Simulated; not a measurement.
# Pd5I2Al, a composed functional: a self-consistent calculation at fixed positions

Program: an electronic-structure code (development build), plane waves with its own PAW datasets. The cell is strained, with displaced atoms. It was generated, and needn't be a real material.

## Input

Lengths are in Å, energies in eV and positions fractional. Keys for the starting density, mixing and convergence are left out.

```yaml
crystal:
  lattice:
    - [0.03057, 3.958349, -0.080434]
    - [4.101492, 0.03057, 0.051038]
    - [1.942852, 2.188588, -9.625443]
  atoms:
    - { symbol: Pd, position: [0.032688, 0.014316, 0.030981] }
    - { symbol: I, position: [0.1512, 0.255853, 0.626663] }
    - { symbol: I, position: [0.861797, 0.711157, 0.371167] }
    - { symbol: Pd, position: [0.550052, 0.062205, 0.843808] }
    - { symbol: Pd, position: [0.140865, 0.632844, 0.808226] }
    - { symbol: Pd, position: [0.471376, 0.931483, 0.169635] }
    - { symbol: Pd, position: [0.918331, 0.410381, 0.169812] }
    - { symbol: Al, position: [0.594191, 0.514044, 0.998683] }
kpoints:
  mp_grid: { grid: [3, 3, 1], shift: [0, 0, 0] }
magnetization:
  spin_polarized: false
scf:
  occupations: { method: fermi_dirac }
hamiltonian:
  pseudopotentials: { kind: paw }
  xc:
    exchange: pbe
    correlation: pbe
    exx: { coeff: 0.485, omega: 0.293 }
basis:
  ecutwfc: 420
```

## Result

The hybrid ran on the mesh above. Its free energy and density were then corrected to a 5×5×2 mesh, by adding the change that a PBE run showed between the two meshes.

- Free energy: -50472.4962 eV per cell, -6309.0620 eV per atom (its zero depends on the PAW datasets)
- Valence electrons: 127
- k-points at the start of the run: 5
- Spin: not polarised

Electrons near each atom are the smooth valence density's integral over a sphere (radii in Å: Pd 1.40, I 1.40, Al 1.40). The spheres may overlap, only waves up to 11 Å⁻¹ are summed, and the values aren't ionic charges.

| Atom | Electrons |
|---|---|
| Pd 1 | 17.97 |
| I 2 | 15.11 |
| I 3 | 15.15 |
| Pd 4 | 17.54 |
| Pd 5 | 17.46 |
| Pd 6 | 17.70 |
| Pd 7 | 17.79 |
| Al 8 | 2.35 |

Long-wave Fourier components of the smooth valence density, as its integral over the cell times exp(-iG·r), in electrons:

| h k l | d, Å | Re | Im |
|---|---|---|---|
| 0 0 1 | 9.602 | 29.5 | -3.20 |
| 0 0 2 | 4.801 | -18.4 | -7.19 |
| 0 1 0 | 4.031 | 13.8 | 1.89 |
| 0 1 1 | 3.989 | 29.7 | -0.41 |
| 1 0 1 | 3.906 | 20.6 | -5.63 |
| 1 0 0 | 3.843 | 21.5 | -4.85 |
| 0 1 -1 | 3.494 | 8.42 | -1.07 |
| 1 0 2 | 3.428 | -2.37 | -7.13 |
| 0 1 2 | 3.413 | -12.7 | -8.30 |
| 1 0 -1 | 3.305 | -23.4 | 3.10 |
| 0 0 3 | 3.201 | -20.9 | -8.25 |
| 1 1 1 | 2.870 | -13.4 | 3.04 |
| 0 1 -2 | 2.840 | 33.5 | -2.81 |
| 1 -1 0 | 2.824 | -19.7 | -0.35 |

This state isn't known to be the ground state.
